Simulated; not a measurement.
# RhLiO2, HSE06: a self-consistent calculation at fixed positions

Program: an electronic-structure code (development build), plane waves with its own PAW datasets. The cell is strained, with displaced atoms. It was generated, and needn't be a real material.

## Input

Lengths are in Å, energies in eV and positions fractional. Keys for the starting density, mixing and convergence are left out.

```yaml
crystal:
  lattice:
    - [3.010934, -0.050664, -0.056388]
    - [-1.549343, 2.70042, 0.058709]
    - [-1.609093, 0.972643, 4.888543]
  atoms:
    - { symbol: Rh, position: [0.022243, 0.976061, 0.002632], spin: 1.0 }
    - { symbol: Li, position: [0.508185, 0.514276, 0.477855], spin: 0.0 }
    - { symbol: O, position: [0.264424, 0.771093, 0.737698], spin: 0.0 }
    - { symbol: O, position: [0.819671, 0.213236, 0.241019], spin: 0.0 }
kpoints:
  mp_grid: { grid: [4, 4, 2], shift: [0, 0, 0] }
magnetization:
  spin_polarized: true
scf:
  occupations: { method: fermi_dirac }
hamiltonian:
  pseudopotentials: { kind: paw }
  xc: hse06
basis:
  ecutwfc: 420
```

## Result

The hybrid ran on the mesh above. Its free energy and density were then corrected to a 7×7×4 mesh, by adding the change that a PBE run showed between the two meshes.

- Free energy: -7743.7854 eV per cell, -1935.9464 eV per atom (its zero depends on the PAW datasets)
- Valence electrons: 32
- k-points at the start of the run: 20
- Spin: collinear, with every site's spin moment under 0.01 μB

Electrons near each atom are the smooth valence density's integral over a sphere (radii in Å: Rh 1.40, Li 1.40, O 0.95). The spheres may overlap, only waves up to 11 Å⁻¹ are summed, and the values aren't ionic charges.

| Atom | Electrons |
|---|---|
| Rh 1 | 16.30 |
| Li 2 | 3.37 |
| O 3 | 5.63 |
| O 4 | 5.69 |

Long-wave Fourier components of the smooth valence density, as the integral over the cell of the density times exp(-iG·r), in electrons:

| h k l | d, Å | Re | Im |
|---|---|---|---|
| 0 0 1 | 4.847 | 11.4 | -0.54 |
| 1 -1 -1 | 2.636 | 4.78 | -1.37 |
| 0 1 0 | 2.619 | 9.02 | 1.63 |
| 1 0 0 | 2.537 | 8.59 | -1.54 |
| 0 1 1 | 2.527 | 2.98 | 0.40 |
| 1 -1 0 | 2.463 | 3.29 | -0.22 |
| 1 0 -1 | 2.453 | 3.20 | 1.08 |
| 0 0 2 | 2.423 | 2.81 | -0.84 |
| 1 -1 -2 | 2.192 | 14.6 | -5.06 |
| 0 1 -1 | 2.131 | 15.1 | 0.77 |
| 1 0 1 | 2.087 | 14.6 | -2.19 |
| 0 1 2 | 1.990 | 4.27 | 0.35 |
| 1 0 -2 | 1.953 | 4.24 | 0.12 |
| 1 -1 1 | 1.921 | 6.62 | -2.68 |

This state isn't known to be the ground state.
